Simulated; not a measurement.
# Mo4S8Ga, PBEsol: a self-consistent calculation at fixed positions

Program: an electronic-structure code (development build), plane waves with its own PAW datasets. The cell is strained, with displaced atoms. It was generated, and needn't be a real material.

## Input

Lengths are in Å, energies in eV and positions fractional. Keys for the starting density, mixing and convergence are left out.

```yaml
crystal:
  lattice:
    - [-0.049656, 4.910155, 4.779569]
    - [4.919587, -0.094217, 4.82413]
    - [4.891386, 4.926515, -0.066016]
  atoms:
    - { symbol: Mo, position: [0.405651, 0.397058, 0.400701] }
    - { symbol: Mo, position: [0.792607, 0.405466, 0.390758] }
    - { symbol: Mo, position: [0.397241, 0.407078, 0.81033] }
    - { symbol: Mo, position: [0.400027, 0.811782, 0.393428] }
    - { symbol: S, position: [0.625717, 0.633363, 0.635575] }
    - { symbol: S, position: [0.086988, 0.624641, 0.657071] }
    - { symbol: S, position: [0.641887, 0.616619, 0.096862] }
    - { symbol: S, position: [0.624987, 0.092125, 0.654364] }
    - { symbol: S, position: [0.141285, 0.144118, 0.13359] }
    - { symbol: S, position: [0.590199, 0.126398, 0.149393] }
    - { symbol: S, position: [0.142149, 0.146051, 0.584765] }
    - { symbol: S, position: [0.136169, 0.593951, 0.147521] }
    - { symbol: Ga, position: [0.014357, 0.013214, 0.001349] }
kpoints:
  mp_grid: { grid: [3, 3, 3], shift: [0.5, 0.0, 0.0] }
magnetization:
  spin_polarized: false
scf:
  occupations: { method: fermi_dirac }
  lower_state_search: "off"
hamiltonian:
  pseudopotentials: { kind: paw }
  xc: pbesol
basis:
  ecutwfc: 420
```

## Result

- Free energy: -30422.6626 eV per cell, -2340.2048 eV per atom (its zero depends on the PAW datasets)
- Energy extrapolated to zero smearing: -30422.5673 eV per cell
- Valence electrons: 117
- k-points at the start of the run: 14
- Spin: not polarised

Electrons near each atom are the smooth valence density's integral over a sphere (radii in Å: Mo 1.40, S 1.32, Ga 1.40). The spheres may overlap, only waves up to 11 Å⁻¹ are summed, and the values aren't ionic charges.

| Atom | Electrons |
|---|---|
| Mo 1 | 12.94 |
| Mo 2 | 12.94 |
| Mo 3 | 12.95 |
| Mo 4 | 12.81 |
| S 5 | 5.63 |
| S 6 | 5.42 |
| S 7 | 5.62 |
| S 8 | 5.45 |
| S 9 | 5.46 |
| S 10 | 5.38 |
| S 11 | 5.35 |
| S 12 | 5.34 |
| Ga 13 | 12.21 |

Long-wave Fourier components of the smooth valence density, as the integral over the cell of the density times exp(-iG·r), in electrons:

| h k l | d, Å | Re | Im |
|---|---|---|---|
| 0 1 0 | 5.732 | -13.8 | -10.8 |
| 0 0 1 | 5.690 | -11.7 | -10.6 |
| 1 0 0 | 5.663 | -14.4 | -10.5 |
| 1 1 1 | 5.588 | -13.0 | 7.84 |
| 1 0 1 | 4.964 | 21.1 | -0.64 |
| 0 1 1 | 4.930 | 18.0 | -1.18 |
| 1 1 0 | 4.834 | 18.3 | -2.29 |
| 1 -1 0 | 3.526 | 13.6 | -1.32 |
| 0 1 -1 | 3.503 | 12.9 | -0.38 |
| 1 1 2 | 3.471 | 12.5 | -1.27 |
| 1 0 -1 | 3.460 | 13.3 | -1.63 |
| 1 2 1 | 3.443 | 12.4 | -1.62 |
| 2 1 1 | 3.425 | 14.0 | -4.53 |
| 1 -1 1 | 3.015 | 13.4 | 10.9 |

This state isn't known to be the ground state.
